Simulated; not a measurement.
# Zn2Ga2S4, r2SCAN: a self-consistent calculation at fixed positions

Program: an electronic-structure code (development build), plane waves with its own PAW datasets. The cell is a known structure type with other elements put in, then strained and with its atoms displaced. It was generated, and needn't be a real material.

## Input

Lengths are in Å, energies in eV and positions fractional. Keys for the starting density, mixing and convergence are left out.

```yaml
crystal:
  lattice:
    - [0.109713, 0.126467, 5.994666]
    - [3.797706, -3.525869, 2.98682]
    - [3.712888, 3.550765, -2.849136]
  atoms:
    - { symbol: Zn, position: [0.253103, 0.992094, 0.977349] }
    - { symbol: Zn, position: [0.704709, 0.01285, 0.007422] }
    - { symbol: Ga, position: [0.74766, 0.532318, 0.500266] }
    - { symbol: Ga, position: [0.259635, 0.490973, 0.511557] }
    - { symbol: S, position: [0.642966, 0.50959, 0.805939] }
    - { symbol: S, position: [0.166572, 0.163374, 0.528765] }
    - { symbol: S, position: [0.360432, 0.507288, 0.198803] }
    - { symbol: S, position: [0.839424, 0.813762, 0.484726] }
kpoints:
  mp_grid: { grid: [4, 4, 4], shift: [0.0, 0.5, 0.5] }
magnetization:
  spin_polarized: false
scf:
  occupations: { method: fermi_dirac, width: 0.1344 }
  lower_state_search: "off"
hamiltonian:
  pseudopotentials: { kind: paw }
  xc: r2scan
basis:
  ecutwfc: 500
```

## Result

- Free energy: -17857.0959 eV per cell, -2232.1370 eV per atom (its zero depends on the PAW datasets)
- Energy extrapolated to zero smearing: -17857.0137 eV per cell
- Valence electrons: 74
- k-points at the start of the run: 32
- Spin: not polarised

Electrons near each atom are the smooth valence density's integral over a sphere (radii in Å: Zn 1.40, Ga 1.40, S 1.32). The spheres may overlap, only waves up to 11 Å⁻¹ are summed, and the values aren't ionic charges.

| Atom | Electrons |
|---|---|
| Zn 1 | 10.80 |
| Zn 2 | 10.80 |
| Ga 3 | 12.76 |
| Ga 4 | 12.55 |
| S 5 | 5.47 |
| S 6 | 5.33 |
| S 7 | 5.43 |
| S 8 | 5.56 |

Long-wave Fourier components of the smooth valence density, as its integral over the cell times exp(-iG·r), in electrons:

| h k l | d, Å | Re | Im |
|---|---|---|---|
| 0 0 1 | 5.210 | -7.73 | 2.14 |
| 0 1 0 | 5.181 | -6.41 | 2.07 |
| 1 1 0 | 4.766 | -2.88 | -0.62 |
| 1 0 0 | 4.704 | -4.87 | -0.40 |
| 1 0 -1 | 4.600 | -5.72 | -0.53 |
| 1 1 -1 | 4.509 | -1.94 | 0.15 |
| 0 1 1 | 3.753 | 33.6 | -1.53 |
| 0 1 -1 | 3.599 | 31.7 | -2.22 |
| 2 1 -1 | 2.994 | -22.6 | -1.59 |
| 1 1 1 | 2.981 | 9.37 | -0.49 |
| 1 0 1 | 2.926 | -6.41 | -0.05 |
| 1 2 0 | 2.919 | -4.64 | -0.97 |
| 1 -1 -1 | 2.889 | -14.7 | -0.61 |
| 1 -1 0 | 2.876 | 7.40 | -0.72 |

This state isn't known to be the ground state.
